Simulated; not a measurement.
# Ca2Cl4O8Se, PBE: a self-consistent calculation at fixed positions

Program: an electronic-structure code (development build), plane waves with its own PAW datasets. The cell is a crystal's, with a point defect. It was generated, and needn't be a real material.

## Input

Lengths are in Å, energies in eV and positions fractional. Keys for the starting density, mixing and convergence are left out.

```yaml
crystal:
  lattice:
    - [6.818975, 0.037566, -0.055862]
    - [-2.277612, 6.185618, 0.069934]
    - [-0.622881, -1.421206, 8.799929]
  atoms:
    - { symbol: Ca, position: [0.119233, 0.97881, 0.264853] }
    - { symbol: Ca, position: [0.880283, 0.006492, 0.725106] }
    - { symbol: Cl, position: [0.284974, 0.714048, 0.041529] }
    - { symbol: Cl, position: [0.73458, 0.297025, 0.955502] }
    - { symbol: Cl, position: [0.740886, 0.749422, 0.413343] }
    - { symbol: Cl, position: [0.238131, 0.241923, 0.600817] }
    - { symbol: O, position: [0.812177, 0.798918, 0.057126] }
    - { symbol: O, position: [0.194069, 0.156514, 0.979107] }
    - { symbol: O, position: [0.988428, 0.311367, 0.245569] }
    - { symbol: O, position: [0.013819, 0.711993, 0.735939] }
    - { symbol: O, position: [0.465501, 0.215579, 0.260393] }
    - { symbol: O, position: [0.52346, 0.721874, 0.731757] }
    - { symbol: O, position: [0.252452, 0.760722, 0.399812] }
    - { symbol: O, position: [0.772161, 0.236726, 0.593778] }
    - { symbol: Se, position: [0.538416, 0.560772, 0.916049] }
kpoints:
  mp_grid: { grid: [3, 3, 2], shift: [0.5, 0.0, 0.5] }
magnetization:
  spin_polarized: false
scf:
  occupations: { method: fermi_dirac }
  lower_state_search: "off"
hamiltonian:
  pseudopotentials: { kind: paw }
  xc: pbe
basis:
  ecutwfc: 420
```

## Result

- Free energy: -17931.4018 eV per cell, -1195.4268 eV per atom (its zero depends on the PAW datasets)
- Energy extrapolated to zero smearing: -17930.6788 eV per cell
- Valence electrons: 112
- k-points at the start of the run: 9
- Spin: not polarised

Electrons near each atom are the smooth valence density's integral over a sphere (radii in Å: Ca 1.40, Cl 1.28, O 0.95, Se 1.40). The spheres may overlap, only waves up to 11 Å⁻¹ are summed, and the values aren't ionic charges.

| Atom | Electrons |
|---|---|
| Ca 1 | 8.37 |
| Ca 2 | 8.39 |
| Cl 3 | 5.98 |
| Cl 4 | 5.98 |
| Cl 5 | 5.94 |
| Cl 6 | 5.99 |
| O 7 | 5.30 |
| O 8 | 5.16 |
| O 9 | 5.10 |
| O 10 | 5.15 |
| O 11 | 5.15 |
| O 12 | 5.31 |
| O 13 | 5.15 |
| O 14 | 5.17 |
| Se 15 | 14.45 |

Long-wave Fourier components of the smooth valence density, as its integral over the cell times exp(-iG·r), in electrons:

| h k l | d, Å | Re | Im |
|---|---|---|---|
| 0 0 1 | 8.806 | 12.5 | 6.51 |
| 1 0 0 | 6.361 | 1.46 | 2.94 |
| 0 1 0 | 6.127 | 2.86 | 7.11 |
| 1 0 -1 | 5.495 | 3.04 | 8.06 |
| 1 -1 0 | 5.485 | 22.5 | 0.78 |
| 0 1 -1 | 5.428 | -7.31 | 11.6 |
| 1 0 1 | 4.873 | -23.6 | -4.13 |
| 1 -1 1 | 4.712 | -1.45 | 7.71 |
| 0 1 1 | 4.707 | -15.8 | -3.82 |
| 1 -1 -1 | 4.601 | 22.3 | -9.38 |
| 0 0 2 | 4.403 | -3.01 | 6.28 |
| 0 1 -2 | 3.862 | -2.69 | 12.2 |
| 1 0 -2 | 3.855 | -13.7 | 15.3 |
| 1 1 0 | 3.794 | 18.8 | -9.90 |

This state isn't known to be the ground state.
